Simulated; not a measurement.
# Cs4S6Ge2, a composed functional: a self-consistent calculation at fixed positions

Program: an electronic-structure code (development build), plane waves with its own PAW datasets. The cell is a known structure type with other elements put in, then strained and with its atoms displaced. It was generated, and needn't be a real material.

## Input

Lengths are in Å, energies in eV and positions fractional. Keys for the starting density, mixing and convergence are left out.

```yaml
crystal:
  lattice:
    - [-0.032773, 7.022011, -0.112581]
    - [6.989427, -3.542903, 0.108127]
    - [-1.384038, 3.646986, -8.147475]
  atoms:
    - { symbol: Cs, position: [0.828841, 0.435062, 0.818421] }
    - { symbol: Cs, position: [0.191207, 0.556469, 0.224881] }
    - { symbol: S, position: [0.083515, 0.832018, 0.607897] }
    - { symbol: S, position: [0.886848, 0.198906, 0.42232] }
    - { symbol: Ge, position: [0.109602, 0.094362, 0.833434] }
    - { symbol: Ge, position: [0.90737, 0.943001, 0.178428] }
    - { symbol: S, position: [0.261047, 0.969692, 0.979545] }
    - { symbol: S, position: [0.715233, 0.993372, 0.04769] }
    - { symbol: Cs, position: [0.608129, 0.819667, 0.631799] }
    - { symbol: Cs, position: [0.43812, 0.191361, 0.369643] }
    - { symbol: S, position: [0.294736, 0.34334, 0.767323] }
    - { symbol: S, position: [0.679872, 0.598044, 0.209283] }
kpoints:
  mp_grid: { grid: [3, 3, 3], shift: [0.0, 0.0, 0.0] }
magnetization:
  spin_polarized: false
scf:
  occupations: { method: fermi_dirac }
  lower_state_search: "off"
hamiltonian:
  pseudopotentials: { kind: paw }
  xc: { exchange: r2scan, correlation: pbe }
basis:
  ecutwfc: 500
```

## Result

- Free energy: -36792.5826 eV per cell, -3066.0486 eV per atom (its zero depends on the PAW datasets)
- Energy extrapolated to zero smearing: -36792.5825 eV per cell
- Valence electrons: 100
- k-points at the start of the run: 14
- Spin: not polarised

Electrons near each atom are the smooth valence density's integral over a sphere (radii in Å: Cs 1.40, S 1.32, Ge 1.40). The spheres may overlap, only waves up to 11 Å⁻¹ are summed, and the values aren't ionic charges.

| Atom | Electrons |
|---|---|
| Cs 1 | 6.70 |
| Cs 2 | 6.71 |
| S 3 | 5.30 |
| S 4 | 5.26 |
| Ge 5 | 13.26 |
| Ge 6 | 12.82 |
| S 7 | 5.26 |
| S 8 | 5.29 |
| Cs 9 | 6.71 |
| Cs 10 | 6.72 |
| S 11 | 5.68 |
| S 12 | 5.27 |

Long-wave Fourier components of the smooth valence density, as its integral over the cell times exp(-iG·r), in electrons:

| h k l | d, Å | Re | Im |
|---|---|---|---|
| 0 0 1 | 8.078 | 9.61 | -0.99 |
| 0 1 0 | 6.867 | 22.3 | -3.66 |
| 1 -1 1 | 6.061 | 14.8 | 1.01 |
| 1 0 0 | 5.923 | 17.4 | 0.68 |
| 0 1 -1 | 5.748 | 0.48 | -0.52 |
| 1 0 1 | 5.725 | 20.7 | 0.93 |
| 1 -1 0 | 5.636 | 21.4 | 0.86 |
| 0 1 1 | 4.834 | 15.0 | 0.61 |
| 1 -1 2 | 4.319 | -5.12 | -5.24 |
| 1 0 -1 | 4.183 | -3.14 | -2.63 |
| 0 0 2 | 4.039 | -17.7 | 0.16 |
| 1 0 2 | 3.979 | 4.06 | 2.70 |
| 1 -2 1 | 3.882 | -2.39 | 3.73 |
| 1 -1 -1 | 3.881 | 3.00 | -2.01 |

This state isn't known to be the ground state.
